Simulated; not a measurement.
# Hg2Cl8PdRb2Cd, PBE: a self-consistent calculation at fixed positions

Program: an electronic-structure code (development build), plane waves with its own PAW datasets. The cell is a crystal's, with a point defect. It was generated, and needn't be a real material.

## Input

Lengths are in Å, energies in eV and positions fractional. Keys for the starting density, mixing and convergence are left out.

```yaml
crystal:
  lattice:
    - [5.654457, 3.436434, 0.13726]
    - [5.73267, -3.567747, 0.143693]
    - [3.11227, -0.029785, -9.357813]
  atoms:
    - { symbol: Hg, position: [0.140169, 0.136934, 0.592572] }
    - { symbol: Hg, position: [0.851241, 0.888764, 0.400184] }
    - { symbol: Cl, position: [0.921159, 0.934302, 0.677968] }
    - { symbol: Cl, position: [0.08633, 0.096719, 0.296415] }
    - { symbol: Cl, position: [0.908709, 0.390354, 0.853892] }
    - { symbol: Cl, position: [0.617454, 0.140563, 0.123428] }
    - { symbol: Cl, position: [0.10997, 0.648413, 0.135802] }
    - { symbol: Cl, position: [0.343343, 0.929483, 0.876842] }
    - { symbol: Pd, position: [0.991073, 0.007995, 0.006926] }
    - { symbol: Rb, position: [0.376599, 0.370448, 0.842987] }
    - { symbol: Rb, position: [0.627157, 0.612943, 0.143423] }
    - { symbol: Cl, position: [0.33941, 0.359583, 0.49391] }
    - { symbol: Cl, position: [0.67322, 0.652494, 0.504418] }
    - { symbol: Cd, position: [0.224039, 0.322105, 0.294808] }
kpoints:
  mp_grid: { grid: [3, 3, 2], shift: [0.5, 0.5, 0.5] }
magnetization:
  spin_polarized: false
scf:
  occupations: { method: fermi_dirac }
  lower_state_search: "off"
hamiltonian:
  pseudopotentials: { kind: paw }
  xc: pbe
basis:
  ecutwfc: 420
```

## Result

- Free energy: -58034.5816 eV per cell, -4145.3273 eV per atom (its zero depends on the PAW datasets)
- Energy extrapolated to zero smearing: -58034.5241 eV per cell
- Valence electrons: 152
- k-points at the start of the run: 9
- Spin: not polarised

Electrons near each atom are the smooth valence density's integral over a sphere (radii in Å: Hg 1.40, Cl 1.28, Pd 1.40, Rb 1.40, Cd 1.40). The spheres may overlap, only waves up to 11 Å⁻¹ are summed, and the values aren't ionic charges.

| Atom | Electrons |
|---|---|
| Hg 1 | 18.63 |
| Hg 2 | 18.63 |
| Cl 3 | 6.22 |
| Cl 4 | 6.49 |
| Cl 5 | 6.21 |
| Cl 6 | 6.31 |
| Cl 7 | 6.40 |
| Cl 8 | 6.31 |
| Pd 9 | 17.43 |
| Rb 10 | 7.47 |
| Rb 11 | 7.45 |
| Cl 12 | 6.31 |
| Cl 13 | 6.25 |
| Cd 14 | 19.22 |

Long-wave Fourier components of the smooth valence density, as its integral over the cell times exp(-iG·r), in electrons:

| h k l | d, Å | Re | Im |
|---|---|---|---|
| 0 0 1 | 9.432 | -9.78 | -19.3 |
| 0 1 0 | 5.950 | 26.8 | -20.9 |
| 1 0 0 | 5.832 | 36.4 | -17.1 |
| 1 1 1 | 5.457 | 45.6 | 10.6 |
| 1 1 0 | 5.446 | -5.27 | 5.08 |
| 0 1 1 | 5.437 | -1.18 | 9.90 |
| 1 0 1 | 5.351 | -3.65 | 1.47 |
| 0 0 2 | 4.716 | 9.33 | 6.69 |
| 0 1 -1 | 4.707 | -4.72 | -1.04 |
| 1 0 -1 | 4.645 | -6.50 | 6.33 |
| 1 1 2 | 4.228 | 1.17 | -16.2 |
| 1 1 -1 | 4.213 | 3.06 | -13.2 |
| 0 1 2 | 4.019 | 19.0 | 8.94 |
| 1 0 2 | 3.986 | 7.27 | 14.2 |

This state isn't known to be the ground state.
